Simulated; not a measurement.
# Rh12P8Mg2, LDA: a self-consistent calculation at fixed positions

Program: an electronic-structure code (development build), plane waves with its own PAW datasets. The cell is strained, with displaced atoms. It was generated, and needn't be a real material.

## Input

Lengths are in Å, energies in eV and positions fractional. Keys for the starting density, mixing and convergence are left out.

```yaml
crystal:
  lattice:
    - [3.519285, 6.156946, -0.007804]
    - [-3.49401, 6.142354, 0.111246]
    - [-0.119203, 0.059799, 7.020633]
  atoms:
    - { symbol: Rh, position: [0.185849, 0.614224, 0.244374] }
    - { symbol: Rh, position: [0.193608, 0.613044, 0.755041] }
    - { symbol: Rh, position: [0.623873, 0.187359, 0.245463] }
    - { symbol: Rh, position: [0.615779, 0.185499, 0.748613] }
    - { symbol: Rh, position: [0.188951, 0.208451, 0.251378] }
    - { symbol: Rh, position: [0.18494, 0.193164, 0.748677] }
    - { symbol: Rh, position: [0.531708, 0.933628, 0.997147] }
    - { symbol: Rh, position: [0.529984, 0.94071, 0.503326] }
    - { symbol: Rh, position: [0.927313, 0.541362, 0.002015] }
    - { symbol: Rh, position: [0.927191, 0.526598, 0.500233] }
    - { symbol: Rh, position: [0.542814, 0.531336, 0.997427] }
    - { symbol: Rh, position: [0.535091, 0.537154, 0.502594] }
    - { symbol: P, position: [0.328121, 0.334813, 0.995741] }
    - { symbol: P, position: [0.328981, 0.338921, 0.495277] }
    - { symbol: Mg, position: [0.001556, 0.994389, 0.005129] }
    - { symbol: Mg, position: [0.004927, 0.996119, 0.498895] }
    - { symbol: P, position: [0.819048, 0.367897, 0.252992] }
    - { symbol: P, position: [0.814772, 0.370381, 0.745854] }
    - { symbol: P, position: [0.373933, 0.80984, 0.256739] }
    - { symbol: P, position: [0.368839, 0.818916, 0.748372] }
    - { symbol: P, position: [0.82591, 0.809699, 0.242774] }
    - { symbol: P, position: [0.809331, 0.811716, 0.756611] }
kpoints:
  mp_grid: { grid: [3, 3, 3], shift: [0.0, 0.5, 0.0] }
magnetization:
  spin_polarized: false
scf:
  occupations: { method: methfessel_paxton, width: 0.0329 }
  lower_state_search: "off"
hamiltonian:
  pseudopotentials: { kind: paw }
  xc: lda
basis:
  ecutwfc: 420
```

## Result

- Free energy: -84971.9319 eV per cell, -3862.3605 eV per atom (its zero depends on the PAW datasets)
- Energy extrapolated to zero smearing: -84971.9317 eV per cell
- Valence electrons: 264
- k-points at the start of the run: 14
- Spin: not polarised

Electrons near each atom are the smooth valence density's integral over a sphere (radii in Å: Rh 1.40, P 1.39, Mg 1.40). The spheres may overlap, only waves up to 11 Å⁻¹ are summed, and the values aren't ionic charges.

| Atom | Electrons |
|---|---|
| Rh 1 | 16.73 |
| Rh 2 | 16.63 |
| Rh 3 | 16.61 |
| Rh 4 | 16.63 |
| Rh 5 | 16.68 |
| Rh 6 | 16.69 |
| Rh 7 | 16.60 |
| Rh 8 | 16.57 |
| Rh 9 | 16.69 |
| Rh 10 | 16.63 |
| Rh 11 | 16.55 |
| Rh 12 | 16.62 |
| P 13 | 5.27 |
| P 14 | 5.24 |
| Mg 15 | 8.99 |
| Mg 16 | 8.97 |
| P 17 | 5.18 |
| P 18 | 5.18 |
| P 19 | 4.98 |
| P 20 | 5.13 |
| P 21 | 5.23 |
| P 22 | 5.19 |

Long-wave Fourier components of the smooth valence density, as its integral over the cell times exp(-iG·r), in electrons:

| h k l | d, Å | Re | Im |
|---|---|---|---|
| 0 0 1 | 7.017 | 1.04 | 0.57 |
| 1 1 0 | 6.149 | -19.7 | 8.70 |
| 1 0 0 | 6.102 | -15.7 | -7.37 |
| 0 1 0 | 6.078 | -18.4 | -9.70 |
| 0 1 1 | 4.683 | -1.14 | 3.60 |
| 1 1 1 | 4.664 | 1.59 | 2.93 |
| 1 0 -1 | 4.654 | 0.06 | 3.30 |
| 1 1 -1 | 4.586 | -1.76 | 2.36 |
| 1 0 1 | 4.557 | 0.83 | -1.77 |
| 0 1 -1 | 4.510 | 0.05 | 0.75 |
| 2 1 0 | 3.546 | -16.0 | 1.45 |
| 1 2 0 | 3.532 | -16.3 | 4.43 |
| 0 0 2 | 3.508 | 5.81 | -1.41 |
| 1 -1 0 | 3.505 | -18.6 | 0.52 |

This state isn't known to be the ground state.
